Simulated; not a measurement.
# S2CrLi, PBE0: a self-consistent calculation at fixed positions

Program: an electronic-structure code (development build), plane waves with its own PAW datasets. The cell is a crystal's, with a point defect. It was generated, and needn't be a real material.

## Input

Lengths are in Å, energies in eV and positions fractional. Keys for the starting density, mixing and convergence are left out.

```yaml
crystal:
  lattice:
    - [1.890783, 2.926402, -0.012462]
    - [-1.658345, 2.792204, 0.083517]
    - [-0.167186, 0.071459, 5.973793]
  atoms:
    - { symbol: S, position: [0.018906, 0.000649, 0.999228] }
    - { symbol: Cr, position: [0.356786, 0.285786, 0.245246], spin: 3.0 }
    - { symbol: S, position: [0.646622, 0.655373, 0.762282] }
    - { symbol: Li, position: [0.966862, 0.048289, 0.493686] }
kpoints:
  mp_grid: { grid: [4, 4, 2], shift: [0, 0, 0] }
magnetization:
  spin_polarized: true
scf:
  occupations: { method: fermi_dirac }
hamiltonian:
  pseudopotentials: { kind: paw }
  xc: pbe0
basis:
  ecutwfc: 420
```

## Result

The hybrid ran on the mesh above. Its free energy and density were then corrected to a 6×6×3 mesh, by adding the change that a PBE run showed between the two meshes.

- Free energy: -5385.3171 eV per cell, -1346.3293 eV per atom (its zero depends on the PAW datasets)
- Valence electrons: 29
- k-points at the start of the run: 20
- Spin: collinear
- Total spin moment of the cell: about 4.2 μB

Electrons near each atom are the smooth valence density's integral over a sphere (radii in Å: S 1.32, Cr 1.40, Li 1.40). The spheres may overlap, only waves up to 11 Å⁻¹ are summed, and the values aren't ionic charges. The spin moments are the program's own, from other spheres that don't overlap.

| Atom | Electrons | Spin moment, μB |
|---|---|---|
| S 1 | 5.46 | -0.17 |
| Cr 2 | 13.22 | 3.57 |
| S 3 | 5.29 | 0.07 |
| Li 4 | 3.04 | 0.07 |

Long-wave Fourier components of the smooth valence density, as the integral over the cell of the density times exp(-iG·r), in electrons:

| h k l | d, Å | Re | Im |
|---|---|---|---|
| 0 0 1 | 5.965 | 3.05 | -7.62 |
| 1 0 0 | 3.119 | -3.10 | -5.32 |
| 0 0 2 | 2.983 | -7.55 | -0.32 |
| 0 1 0 | 2.904 | 0.70 | -7.50 |
| 1 1 0 | 2.852 | -2.37 | 4.45 |
| 1 0 -1 | 2.804 | 9.08 | -4.90 |
| 1 0 1 | 2.725 | -8.43 | 3.32 |
| 0 1 1 | 2.676 | -9.93 | 1.00 |
| 1 1 1 | 2.601 | 8.38 | 4.64 |
| 0 1 -1 | 2.551 | 9.89 | -0.37 |
| 1 1 -1 | 2.546 | -8.30 | -4.50 |
| 1 0 -2 | 2.194 | 8.48 | 4.81 |
| 0 1 2 | 2.147 | 4.16 | 5.85 |
| 1 0 2 | 2.119 | 7.04 | 5.23 |

This state isn't known to be the ground state. The atoms' spin moments are those before the correction to the finer mesh. A hybrid can settle in a wrong state on a partly filled d or f shell, so these values are doubtful.
